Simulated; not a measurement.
# Se4SnCdCu2, PBE: a self-consistent calculation at fixed positions

Program: an electronic-structure code (development build), plane waves with its own PAW datasets. The cell is strained, with displaced atoms. It was generated, and needn't be a real material.

## Input

Lengths are in Å, energies in eV and positions fractional. Keys for the starting density, mixing and convergence are left out.

```yaml
crystal:
  lattice:
    - [-0.011379, 5.917327, -0.008018]
    - [5.773048, -0.011379, 0.014628]
    - [2.866537, 2.960811, -5.771893]
  atoms:
    - { symbol: Se, position: [0.403471, 0.393133, 0.707357] }
    - { symbol: Se, position: [0.65228, 0.109935, 0.262825] }
    - { symbol: Se, position: [0.913732, 0.913039, 0.698667] }
    - { symbol: Se, position: [0.101765, 0.604306, 0.271787] }
    - { symbol: Sn, position: [0.545824, 0.482641, 0.988063] }
    - { symbol: Cd, position: [0.971056, 0.011255, 0.983201] }
    - { symbol: Cu, position: [0.754497, 0.206033, 0.486688] }
    - { symbol: Cu, position: [0.317428, 0.75331, 0.462988] }
kpoints:
  mp_grid: { grid: [4, 4, 3], shift: [0.0, 0.0, 0.0] }
magnetization:
  spin_polarized: false
scf:
  occupations: { method: fermi_dirac }
  lower_state_search: "off"
hamiltonian:
  pseudopotentials: { kind: paw }
  xc: pbe
basis:
  ecutwfc: 420
```

## Result

- Free energy: -49407.1061 eV per cell, -6175.8883 eV per atom (its zero depends on the PAW datasets)
- Energy extrapolated to zero smearing: -49407.0871 eV per cell
- Valence electrons: 136
- k-points at the start of the run: 26
- Spin: not polarised

Electrons near each atom are the smooth valence density's integral over a sphere (radii in Å: Se 1.40, Sn 1.40, Cd 1.40, Cu 1.40). The spheres may overlap, only waves up to 11 Å⁻¹ are summed, and the values aren't ionic charges.

| Atom | Electrons |
|---|---|
| Se 1 | 15.06 |
| Se 2 | 15.42 |
| Se 3 | 15.15 |
| Se 4 | 14.97 |
| Sn 5 | 12.14 |
| Cd 6 | 18.91 |
| Cu 7 | 18.84 |
| Cu 8 | 18.54 |

Long-wave Fourier components of the smooth valence density, as its integral over the cell times exp(-iG·r), in electrons:

| h k l | d, Å | Re | Im |
|---|---|---|---|
| 0 0 1 | 5.775 | -16.7 | -3.81 |
| 1 0 1 | 5.272 | 12.0 | 4.16 |
| 1 0 0 | 5.261 | 3.21 | 10.1 |
| 0 1 0 | 5.174 | 11.7 | -3.53 |
| 0 1 1 | 5.154 | 4.54 | -1.57 |
| 1 -1 0 | 4.140 | -5.54 | 13.7 |
| 1 1 1 | 4.124 | -6.05 | 2.62 |
| 1 -1 1 | 3.374 | 51.3 | 41.5 |
| 1 1 0 | 3.359 | 58.0 | 41.5 |
| 1 -1 -1 | 3.356 | 40.6 | -61.7 |
| 1 1 2 | 3.353 | 53.6 | -35.0 |
| 1 0 2 | 3.231 | 1.59 | 5.01 |
| 1 0 -1 | 3.223 | 8.99 | 3.40 |
| 0 1 -1 | 3.211 | -2.32 | -3.75 |

This state isn't known to be the ground state.
